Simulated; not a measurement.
# SnSb4Cu2Hg, a composed functional: a self-consistent calculation at fixed positions

Program: an electronic-structure code (development build), plane waves with its own PAW datasets. The cell is a known structure type with other elements put in, at an estimated volume. It was generated, and needn't be a real material.

## Input

Lengths are in Å, energies in eV and positions fractional. Keys for the starting density, mixing and convergence are left out.

```yaml
crystal:
  lattice:
    - [0.0, 5.98165, 0.0]
    - [5.98165, 0.0, 0.0]
    - [2.990825, 2.990825, -5.858657]
  atoms:
    - { symbol: Sn, position: [0.5, 0.5, 0.0] }
    - { symbol: Sb, position: [0.3973, 0.3973, 0.7236] }
    - { symbol: Sb, position: [0.6027, 0.1209, 0.2764] }
    - { symbol: Sb, position: [0.8791, 0.8791, 0.7236] }
    - { symbol: Sb, position: [0.1209, 0.6027, 0.2764] }
    - { symbol: Cu, position: [0.75, 0.25, 0.5] }
    - { symbol: Cu, position: [0.25, 0.75, 0.5] }
    - { symbol: Hg, position: [0.0, 0.0, 0.0] }
kpoints:
  mp_grid: { grid: [4, 4, 3], shift: [0.0, 0.0, 0.0] }
magnetization:
  spin_polarized: false
scf:
  occupations: { method: methfessel_paxton, width: 0.0312 }
  lower_state_search: "off"
hamiltonian:
  pseudopotentials: { kind: paw }
  xc: { exchange: { pbe: 0.53, rpbe: 0.47 }, correlation: lyp }
basis:
  ecutwfc: 420
```

## Result

- Free energy: -59021.9150 eV per cell, -7377.7394 eV per atom (its zero depends on the PAW datasets)
- Energy extrapolated to zero smearing: -59021.9150 eV per cell
- Valence electrons: 132
- k-points at the start of the run: 17
- Spin: not polarised

Electrons near each atom are the smooth valence density's integral over a sphere (radii in Å: Sn 1.40, Sb 1.40, Cu 1.40, Hg 1.40). The spheres may overlap, only waves up to 11 Å⁻¹ are summed, and the values aren't ionic charges.

| Atom | Electrons |
|---|---|
| Sn 1 | 12.66 |
| Sb 2 | 13.32 |
| Sb 3 | 13.32 |
| Sb 4 | 13.32 |
| Sb 5 | 13.32 |
| Cu 6 | 18.82 |
| Cu 7 | 18.82 |
| Hg 8 | 18.78 |

Long-wave Fourier components of the smooth valence density, as its integral over the cell times exp(-iG·r), in electrons:

| h k l | d, Å | Re | Im |
|---|---|---|---|
| 0 0 1 | 5.859 | -14.3 | 0.00 |
| 0 1 0 | 5.328 | 3.73 | 0.00 |
| 0 1 1 | 5.328 | 3.73 | 0.00 |
| 1 0 0 | 5.328 | 3.73 | 0.00 |
| 1 0 1 | 5.328 | 3.73 | 0.00 |
| 1 1 1 | 4.230 | -6.96 | 0.00 |
| 1 -1 0 | 4.230 | -6.96 | 0.00 |
| 1 1 0 | 3.429 | 53.7 | 38.6 |
| 1 1 2 | 3.429 | 53.7 | -38.7 |
| 1 -1 1 | 3.429 | 53.7 | 38.6 |
| 1 -1 -1 | 3.429 | 53.7 | -38.6 |
| 0 1 2 | 3.270 | 6.46 | 0.00 |
| 0 1 -1 | 3.270 | 6.46 | 0.00 |
| 1 0 2 | 3.270 | 6.46 | 0.00 |

This state isn't known to be the ground state.
